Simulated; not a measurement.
# SnI3, r2SCAN: a self-consistent calculation at fixed positions

Program: an electronic-structure code (development build), plane waves with its own PAW datasets. The cell is a crystal's, with a point defect. It was generated, and needn't be a real material.

## Input

Lengths are in Å, energies in eV and positions fractional. Keys for the starting density, mixing and convergence are left out.

```yaml
crystal:
  lattice:
    - [6.181939, 0.032457, 0.046376]
    - [0.032457, 5.970985, -0.077867]
    - [0.046376, -0.077867, 6.310262]
  atoms:
    - { symbol: Sn, position: [0.016571, 0.993329, 0.038099] }
    - { symbol: I, position: [0.793524, 0.745817, 0.242712] }
    - { symbol: I, position: [0.270363, 0.781179, 0.74407] }
    - { symbol: I, position: [0.720661, 0.259121, 0.744735] }
kpoints:
  mp_grid: { grid: [3, 3, 3], shift: [0.5, 0.5, 0.5] }
magnetization:
  spin_polarized: false
scf:
  occupations: { method: fermi_dirac }
  lower_state_search: "off"
hamiltonian:
  pseudopotentials: { kind: paw }
  xc: r2scan
basis:
  ecutwfc: 500
```

## Result

- Free energy: -28622.6589 eV per cell, -7155.6647 eV per atom (its zero depends on the PAW datasets)
- Energy extrapolated to zero smearing: -28622.5950 eV per cell
- Valence electrons: 65
- k-points at the start of the run: 14
- Spin: not polarised

Electrons near each atom are the smooth valence density's integral over a sphere (radii in Å: Sn 1.40, I 1.40). The spheres may overlap, only waves up to 11 Å⁻¹ are summed, and the values aren't ionic charges.

| Atom | Electrons |
|---|---|
| Sn 1 | 12.23 |
| I 2 | 15.19 |
| I 3 | 15.07 |
| I 4 | 15.01 |

Long-wave Fourier components of the smooth valence density, as its integral over the cell times exp(-iG·r), in electrons:

| h k l | d, Å | Re | Im |
|---|---|---|---|
| 0 0 1 | 6.308 | 11.2 | 12.2 |
| 1 0 0 | 6.181 | 11.2 | 12.9 |
| 0 1 0 | 5.969 | 13.3 | 14.7 |
| 1 0 1 | 4.449 | 22.7 | -10.5 |
| 0 1 -1 | 4.392 | -3.49 | 1.33 |
| 1 0 -1 | 4.382 | -2.18 | 9.57 |
| 1 1 0 | 4.318 | 22.7 | 0.11 |
| 0 1 1 | 4.282 | 22.9 | 0.65 |
| 1 -1 0 | 4.271 | -3.03 | -9.21 |
| 1 -1 1 | 3.584 | 10.1 | -37.4 |
| 1 1 -1 | 3.576 | 2.66 | -31.8 |
| 1 1 1 | 3.550 | 12.6 | 30.9 |
| 1 -1 -1 | 3.490 | 10.1 | 34.1 |
| 0 0 2 | 3.154 | -24.0 | -6.31 |

This state isn't known to be the ground state.
